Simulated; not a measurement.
# Pt6Ge4Sm3, a composed functional: a self-consistent calculation at fixed positions

Program: an electronic-structure code (development build), plane waves with its own PAW datasets. The cell is a crystal's, with a point defect. It was generated, and needn't be a real material.

## Input

Lengths are in Å, energies in eV and positions fractional. Keys for the starting density, mixing and convergence are left out.

```yaml
crystal:
  lattice:
    - [0.013043, 3.925795, -0.026078]
    - [7.621801, -1.937863, 0.014719]
    - [-1.612286, 2.006715, -7.449447]
  atoms:
    - { symbol: Pt, position: [0.028299, 0.687185, 0.670867] }
    - { symbol: Pt, position: [0.949958, 0.281333, 0.315893] }
    - { symbol: Ge, position: [0.172281, 0.313607, 0.960822] }
    - { symbol: Ge, position: [0.828003, 0.683742, 0.018809] }
    - { symbol: Pt, position: [0.650309, 0.380854, 0.139345] }
    - { symbol: Sm, position: [0.181637, 0.638327, 0.313519] }
    - { symbol: Sm, position: [0.804092, 0.357819, 0.706096] }
    - { symbol: Pt, position: [0.515877, 0.53443, 0.5101] }
    - { symbol: Sm, position: [0.529974, 0.026365, 0.002158] }
    - { symbol: Ge, position: [0.363666, 0.127235, 0.42284] }
    - { symbol: Ge, position: [0.64314, 0.870701, 0.589747] }
    - { symbol: Pt, position: [0.196383, 0.063048, 0.725021] }
    - { symbol: Pt, position: [0.81607, 0.912004, 0.27318] }
kpoints:
  mp_grid: { grid: [5, 3, 3], shift: [0.0, 0.0, 0.0] }
magnetization:
  spin_polarized: false
scf:
  occupations: { method: fermi_dirac }
  lower_state_search: "off"
hamiltonian:
  pseudopotentials: { kind: paw }
  xc:
    exchange: { pbe: { weight: 1.0, kappa: 1.151, mu: 0.1756 } }
    correlation: pbesol
basis:
  ecutwfc: 420
```

## Result

- Free energy: -116599.4166 eV per cell, -8969.1859 eV per atom (its zero depends on the PAW datasets)
- Energy extrapolated to zero smearing: -116598.3316 eV per cell
- Valence electrons: 212
- k-points at the start of the run: 23
- Spin: not polarised

Electrons near each atom are the smooth valence density's integral over a sphere (radii in Å: Pt 1.40, Ge 1.40, Sm 1.40). The spheres may overlap, only waves up to 11 Å⁻¹ are summed, and the values aren't ionic charges.

| Atom | Electrons |
|---|---|
| Pt 1 | 17.53 |
| Pt 2 | 17.43 |
| Ge 3 | 13.72 |
| Ge 4 | 13.14 |
| Pt 5 | 17.59 |
| Sm 6 | 14.20 |
| Sm 7 | 14.04 |
| Pt 8 | 17.48 |
| Sm 9 | 13.88 |
| Ge 10 | 13.33 |
| Ge 11 | 13.48 |
| Pt 12 | 17.40 |
| Pt 13 | 17.30 |

Long-wave Fourier components of the smooth valence density, as its integral over the cell times exp(-iG·r), in electrons:

| h k l | d, Å | Re | Im |
|---|---|---|---|
| 0 1 0 | 7.453 | -4.91 | -8.85 |
| 0 0 1 | 7.436 | -17.5 | -9.31 |
| 0 1 -1 | 5.934 | 8.47 | -20.1 |
| 0 1 1 | 4.779 | -5.42 | -7.39 |
| 1 -1 1 | 3.730 | 15.3 | -7.45 |
| 0 2 0 | 3.727 | -3.32 | 1.72 |
| 1 0 0 | 3.723 | 7.98 | 15.6 |
| 0 0 2 | 3.718 | -4.89 | -12.3 |
| 0 2 -1 | 3.658 | -16.9 | 9.14 |
| 0 1 -2 | 3.652 | -25.8 | -5.35 |
| 1 0 1 | 3.650 | 18.5 | 11.9 |
| 1 -1 0 | 3.613 | 2.77 | -13.4 |
| 1 -1 2 | 3.112 | -3.09 | 3.31 |
| 1 1 0 | 3.106 | -20.9 | -2.17 |

This state isn't known to be the ground state.
